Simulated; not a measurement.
# Ca2CuBO6, a composed functional: a self-consistent calculation at fixed positions

Program: an electronic-structure code (development build), plane waves with its own PAW datasets. The cell is a known structure type with other elements put in, at an estimated volume. It was generated, and needn't be a real material.

## Input

Lengths are in Å, energies in eV and positions fractional. Keys for the starting density, mixing and convergence are left out.

```yaml
crystal:
  lattice:
    - [0.0, 3.6091427, 3.6091427]
    - [3.6091427, 0.0, 3.6091427]
    - [3.6091427, 3.6091427, 0.0]
  atoms:
    - { symbol: Ca, position: [0.25, 0.25, 0.25] }
    - { symbol: Ca, position: [0.75, 0.75, 0.75] }
    - { symbol: Cu, position: [0.0, 0.0, 0.0] }
    - { symbol: B, position: [0.5, 0.5, 0.5] }
    - { symbol: O, position: [0.75, 0.25, 0.25] }
    - { symbol: O, position: [0.25, 0.75, 0.25] }
    - { symbol: O, position: [0.25, 0.75, 0.75] }
    - { symbol: O, position: [0.75, 0.25, 0.75] }
    - { symbol: O, position: [0.25, 0.25, 0.75] }
    - { symbol: O, position: [0.75, 0.75, 0.25] }
kpoints:
  mp_grid: { grid: [4, 4, 4], shift: [0.0, 0.0, 0.0] }
magnetization:
  spin_polarized: false
scf:
  occupations: { method: methfessel_paxton, width: 0.0832 }
  lower_state_search: "off"
hamiltonian:
  pseudopotentials: { kind: paw }
  xc: { exchange: r2scan, correlation: pbe }
basis:
  ecutwfc: 500
```

## Result

- Free energy: -13841.7243 eV per cell, -1384.1724 eV per atom (its zero depends on the PAW datasets)
- Energy extrapolated to zero smearing: -13841.7237 eV per cell
- Valence electrons: 78
- k-points at the start of the run: 8
- Spin: not polarised

Electrons near each atom are the smooth valence density's integral over a sphere (radii in Å: Ca 1.40, Cu 1.40, B 1.15, O 0.95). The spheres may overlap, only waves up to 11 Å⁻¹ are summed, and the values aren't ionic charges.

| Atom | Electrons |
|---|---|
| Ca 1 | 8.54 |
| Ca 2 | 8.54 |
| Cu 3 | 21.01 |
| B 4 | 2.73 |
| O 5 | 5.72 |
| O 6 | 5.72 |
| O 7 | 5.72 |
| O 8 | 5.72 |
| O 9 | 5.72 |
| O 10 | 5.72 |

Long-wave Fourier components of the smooth valence density, as its integral over the cell times exp(-iG·r), in electrons:

| h k l | d, Å | Re | Im |
|---|---|---|---|
| 1 1 1 | 4.168 | 14.4 | 0.00 |
| 0 0 1 | 4.168 | 14.4 | 0.00 |
| 0 1 0 | 4.168 | 14.4 | 0.00 |
| 1 0 0 | 4.168 | 14.4 | 0.00 |
| 0 1 1 | 3.609 | 13.6 | 0.00 |
| 1 0 1 | 3.609 | 13.6 | 0.00 |
| 1 1 0 | 3.609 | 13.6 | 0.00 |
| 1 2 1 | 2.552 | 15.5 | 0.00 |
| 2 1 1 | 2.552 | 15.5 | 0.00 |
| 0 1 -1 | 2.552 | 15.5 | 0.00 |
| 1 0 -1 | 2.552 | 15.5 | 0.00 |
| 1 1 2 | 2.552 | 15.5 | 0.00 |
| 1 -1 0 | 2.552 | 15.5 | 0.00 |
| 0 1 2 | 2.176 | 11.5 | 0.00 |

This state isn't known to be the ground state.
